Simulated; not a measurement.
# Sb2P2O10, PBE: a self-consistent calculation at fixed positions

Program: an electronic-structure code (development build), plane waves with its own PAW datasets. The cell is strained, with displaced atoms. It was generated, and needn't be a real material.

## Input

Lengths are in Å, energies in eV and positions fractional. Keys for the starting density, mixing and convergence are left out.

```yaml
crystal:
  lattice:
    - [3.481029, 4.071369, -0.036698]
    - [3.351761, -3.962087, 0.07855]
    - [3.057587, 0.140461, -6.488727]
  atoms:
    - { symbol: Sb, position: [0.000433, 0.995055, 0.007479] }
    - { symbol: Sb, position: [0.008436, 0.004769, 0.496123] }
    - { symbol: P, position: [0.330303, 0.669716, 0.751366] }
    - { symbol: P, position: [0.666048, 0.329437, 0.254192] }
    - { symbol: O, position: [0.854156, 0.322605, 0.377159] }
    - { symbol: O, position: [0.686974, 0.139774, 0.126817] }
    - { symbol: O, position: [0.137741, 0.689775, 0.625654] }
    - { symbol: O, position: [0.30973, 0.865775, 0.872872] }
    - { symbol: O, position: [0.631855, 0.745259, 0.595301] }
    - { symbol: O, position: [0.255727, 0.372589, 0.901755] }
    - { symbol: O, position: [0.367659, 0.257616, 0.405203] }
    - { symbol: O, position: [0.737465, 0.627289, 0.099511] }
    - { symbol: O, position: [0.91223, 0.090351, 0.74825] }
    - { symbol: O, position: [0.084938, 0.910352, 0.251842] }
kpoints:
  mp_grid: { grid: [4, 4, 3], shift: [0.0, 0.0, 0.5] }
magnetization:
  spin_polarized: false
scf:
  occupations: { method: fermi_dirac }
  lower_state_search: "off"
hamiltonian:
  pseudopotentials: { kind: paw }
  xc: pbe
basis:
  ecutwfc: 420
```

## Result

- Free energy: -20153.5079 eV per cell, -1439.5363 eV per atom (its zero depends on the PAW datasets)
- Energy extrapolated to zero smearing: -20153.5079 eV per cell
- Valence electrons: 100
- k-points at the start of the run: 26
- Spin: not polarised

Electrons near each atom are the smooth valence density's integral over a sphere (radii in Å: Sb 1.40, P 1.39, O 0.95). The spheres may overlap, only waves up to 11 Å⁻¹ are summed, and the values aren't ionic charges.

| Atom | Electrons |
|---|---|
| Sb 1 | 13.83 |
| Sb 2 | 13.91 |
| P 3 | 9.50 |
| P 4 | 9.72 |
| O 5 | 5.92 |
| O 6 | 5.99 |
| O 7 | 5.92 |
| O 8 | 6.01 |
| O 9 | 5.87 |
| O 10 | 5.91 |
| O 11 | 5.93 |
| O 12 | 5.90 |
| O 13 | 5.75 |
| O 14 | 5.83 |

Long-wave Fourier components of the smooth valence density, as the integral over the cell of the density times exp(-iG·r), in electrons:

| h k l | d, Å | Re | Im |
|---|---|---|---|
| 0 0 1 | 6.505 | -0.53 | -0.80 |
| 1 0 0 | 4.947 | 24.2 | -0.44 |
| 0 1 0 | 4.866 | 23.9 | 0.04 |
| 1 0 1 | 4.848 | 12.2 | -0.13 |
| 0 1 1 | 4.657 | -11.3 | 0.21 |
| 1 -1 0 | 4.014 | 18.8 | -1.22 |
| 1 -1 1 | 3.461 | -15.2 | -0.54 |
| 0 1 -1 | 3.418 | 12.8 | 0.79 |
| 1 1 1 | 3.409 | 0.24 | 0.27 |
| 1 0 -1 | 3.401 | -13.4 | 0.56 |
| 1 -1 -1 | 3.373 | 14.9 | 1.07 |
| 1 0 2 | 3.306 | 26.5 | -0.91 |
| 0 0 2 | 3.253 | 11.5 | -0.34 |
| 0 1 2 | 3.207 | 25.7 | -0.92 |

This state isn't known to be the ground state.
